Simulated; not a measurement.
# Rh3B, r2SCAN: a self-consistent calculation at fixed positions

Program: an electronic-structure code (development build), plane waves with its own PAW datasets. The cell is a known structure type with other elements put in, at an estimated volume. It was generated, and needn't be a real material.

## Input

Lengths are in Å, energies in eV and positions fractional. Keys for the starting density, mixing and convergence are left out.

```yaml
crystal:
  lattice:
    - [3.583521, 0.0, 0.0]
    - [0.0, 3.583521, 0.0]
    - [0.0, 0.0, 3.583521]
  atoms:
    - { symbol: Rh, position: [0.0, 0.5, 0.5] }
    - { symbol: Rh, position: [0.5, 0.0, 0.5] }
    - { symbol: Rh, position: [0.5, 0.5, 0.0] }
    - { symbol: B, position: [0.0, 0.0, 0.0] }
kpoints:
  mp_grid: { grid: [5, 5, 5], shift: [0.0, 0.0, 0.0] }
magnetization:
  spin_polarized: false
scf:
  occupations: { method: fermi_dirac, width: 0.0484 }
  lower_state_search: "off"
hamiltonian:
  pseudopotentials: { kind: paw }
  xc: r2scan
basis:
  ecutwfc: 500
```

## Result

- Free energy: -19400.5640 eV per cell, -4850.1410 eV per atom (its zero depends on the PAW datasets)
- Energy extrapolated to zero smearing: -19400.5506 eV per cell
- Valence electrons: 54
- k-points at the start of the run: 10
- Spin: not polarised

Electrons near each atom are the smooth valence density's integral over a sphere (radii in Å: Rh 1.40, B 1.15). The spheres may overlap, only waves up to 11 Å⁻¹ are summed, and the values aren't ionic charges.

| Atom | Electrons |
|---|---|
| Rh 1 | 16.79 |
| Rh 2 | 16.79 |
| Rh 3 | 16.79 |
| B 4 | 2.49 |

Long-wave Fourier components of the smooth valence density, as its integral over the cell times exp(-iG·r), in electrons:

| h k l | d, Å | Re | Im |
|---|---|---|---|
| 0 0 1 | 3.583 | -10.5 | 0.00 |
| 0 1 0 | 3.583 | -10.5 | 0.00 |
| 1 0 0 | 3.583 | -10.5 | 0.00 |
| 0 1 1 | 2.534 | -8.20 | 0.00 |
| 0 1 -1 | 2.534 | -8.20 | 0.00 |
| 1 0 1 | 2.534 | -8.20 | 0.00 |
| 1 0 -1 | 2.534 | -8.20 | 0.00 |
| 1 1 0 | 2.534 | -8.20 | 0.00 |
| 1 -1 0 | 2.534 | -8.20 | 0.00 |
| 1 1 1 | 2.069 | 21.5 | 0.00 |
| 1 1 -1 | 2.069 | 21.5 | 0.00 |
| 1 -1 1 | 2.069 | 21.5 | 0.00 |
| 1 -1 -1 | 2.069 | 21.5 | 0.00 |
| 0 0 2 | 1.792 | 16.8 | 0.00 |

This state isn't known to be the ground state.
